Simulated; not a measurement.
# Ba2Cu4O4, B3LYP: a self-consistent calculation at fixed positions

Program: an electronic-structure code (development build), plane waves with its own PAW datasets. The cell is strained, with displaced atoms. It was generated, and needn't be a real material.

## Input

Lengths are in Å, energies in eV and positions fractional. Keys for the starting density, mixing and convergence are left out.

```yaml
crystal:
  lattice:
    - [-0.083117, 5.805311, 0.074558]
    - [5.859558, -0.083117, 0.080029]
    - [2.817842, 2.79553, -5.027472]
  atoms:
    - { symbol: Ba, position: [0.901358, 0.136238, 0.73718] }
    - { symbol: Ba, position: [0.095747, 0.854169, 0.282223] }
    - { symbol: Cu, position: [0.483701, 0.510493, 0.997275] }
    - { symbol: Cu, position: [0.491964, 0.993658, 0.482612] }
    - { symbol: Cu, position: [0.024027, 0.517611, 0.997777] }
    - { symbol: Cu, position: [0.517687, 0.511674, 0.506956] }
    - { symbol: O, position: [0.395853, 0.1725, 0.709266] }
    - { symbol: O, position: [0.141667, 0.373061, 0.267985] }
    - { symbol: O, position: [0.600081, 0.890947, 0.263453] }
    - { symbol: O, position: [0.872575, 0.624816, 0.773964] }
kpoints:
  mp_grid: { grid: [2, 2, 2], shift: [0, 0, 0] }
magnetization:
  spin_polarized: false
scf:
  occupations: { method: methfessel_paxton, width: 0.0553 }
hamiltonian:
  pseudopotentials: { kind: paw }
  xc: b3lyp
basis:
  ecutwfc: 420
```

## Result

The hybrid ran on the mesh above. Its free energy and density were then corrected to a 4×4×4 mesh, by adding the change that a BLYP run showed between the two meshes.

- Free energy: -40741.1483 eV per cell, -4074.1148 eV per atom (its zero depends on the PAW datasets)
- Valence electrons: 120
- k-points at the start of the run: 8
- Spin: not polarised

Electrons near each atom are the smooth valence density's integral over a sphere (radii in Å: Ba 1.40, Cu 1.40, O 0.95). The spheres may overlap, only waves up to 11 Å⁻¹ are summed, and the values aren't ionic charges.

| Atom | Electrons |
|---|---|
| Ba 1 | 7.39 |
| Ba 2 | 7.38 |
| Cu 3 | 18.76 |
| Cu 4 | 19.35 |
| Cu 5 | 18.72 |
| Cu 6 | 19.00 |
| O 7 | 5.68 |
| O 8 | 5.69 |
| O 9 | 5.79 |
| O 10 | 5.67 |

Long-wave Fourier components of the smooth valence density, as the integral over the cell of the density times exp(-iG·r), in electrons:

| h k l | d, Å | Re | Im |
|---|---|---|---|
| 0 1 0 | 5.142 | -26.7 | 3.73 |
| 0 0 1 | 5.102 | -3.41 | -0.60 |
| 1 0 0 | 5.102 | -25.1 | -3.63 |
| 0 1 1 | 5.019 | -26.0 | -2.11 |
| 1 0 1 | 4.988 | 24.9 | -1.59 |
| 1 -1 0 | 4.183 | 0.82 | 2.46 |
| 1 1 1 | 4.063 | 1.59 | 11.8 |
| 1 1 0 | 3.239 | -10.7 | 2.68 |
| 1 -1 1 | 3.236 | 10.2 | 7.90 |
| 1 -1 -1 | 3.233 | -11.2 | -0.10 |
| 1 1 2 | 3.121 | 11.3 | -6.31 |
| 0 1 -1 | 2.978 | -35.8 | 6.15 |
| 1 0 -1 | 2.969 | 34.4 | -4.33 |
| 0 2 1 | 2.928 | 24.1 | -8.47 |

This state isn't known to be the ground state.
